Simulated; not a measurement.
# TaF3, a composed functional: a self-consistent calculation at fixed positions

Program: an electronic-structure code (development build), plane waves with its own PAW datasets. The cell matches entry 2311073 of the Crystallography Open Database, at 1.008 times its volume per atom.

## Input

Lengths are in Å, energies in eV and positions fractional. Keys for the starting density, mixing and convergence are left out.

```yaml
crystal:
  lattice:
    - [3.911063, 0.0, 0.0]
    - [0.0, 3.911063, 0.0]
    - [0.0, 0.0, 3.911063]
  atoms:
    - { symbol: Ta, position: [0.0, 0.0, 0.0] }
    - { symbol: F, position: [0.5, 0.0, 0.0] }
    - { symbol: F, position: [0.0, 0.5, 0.0] }
    - { symbol: F, position: [0.0, 0.0, 0.5] }
kpoints:
  mp_grid: { grid: [3, 3, 3], shift: [0, 0, 0] }
magnetization:
  spin_polarized: false
scf:
  occupations: { method: fermi_dirac, width: 0.0255 }
hamiltonian:
  pseudopotentials: { kind: paw }
  xc:
    exchange: pbe
    correlation: pbe
    exx: [{ coeff: 0.293, omega: 0.439 }, { coeff: 0.04 }]
basis:
  ecutwfc: 420
```

## Result

The hybrid ran on the mesh above. Its free energy and density were then corrected to a 5×5×5 mesh, by adding the change that a PBE run showed between the two meshes.

- Free energy: -12357.0258 eV per cell, -3089.2564 eV per atom (its zero depends on the PAW datasets)
- Valence electrons: 34
- k-points at the start of the run: 4
- Spin: not polarised

Electrons near each atom are the smooth valence density's integral over a sphere (radii in Å: Ta 1.40, F 0.96). The spheres may overlap, only waves up to 11 Å⁻¹ are summed, and the values aren't ionic charges.

| Atom | Electrons |
|---|---|
| Ta 1 | 12.13 |
| F 2 | 6.88 |
| F 3 | 6.88 |
| F 4 | 6.88 |

Long-wave Fourier components of the smooth valence density, as its integral over the cell times exp(-iG·r), in electrons:

| h k l | d, Å | Re | Im |
|---|---|---|---|
| 0 0 1 | 3.911 | 14.4 | 0.00 |
| 0 1 0 | 3.911 | 14.4 | 0.00 |
| 1 0 0 | 3.911 | 14.4 | 0.00 |
| 0 1 1 | 2.765 | 0.74 | 0.00 |
| 0 1 -1 | 2.765 | 0.74 | 0.00 |
| 1 0 1 | 2.765 | 0.74 | 0.00 |
| 1 0 -1 | 2.765 | 0.74 | 0.00 |
| 1 1 0 | 2.765 | 0.74 | 0.00 |
| 1 -1 0 | 2.765 | 0.74 | 0.00 |
| 1 1 1 | 2.258 | -9.06 | 0.00 |
| 1 1 -1 | 2.258 | -9.06 | 0.00 |
| 1 -1 1 | 2.258 | -9.06 | 0.00 |
| 1 -1 -1 | 2.258 | -9.06 | 0.00 |
| 0 0 2 | 1.956 | 15.1 | 0.00 |

This state isn't known to be the ground state.
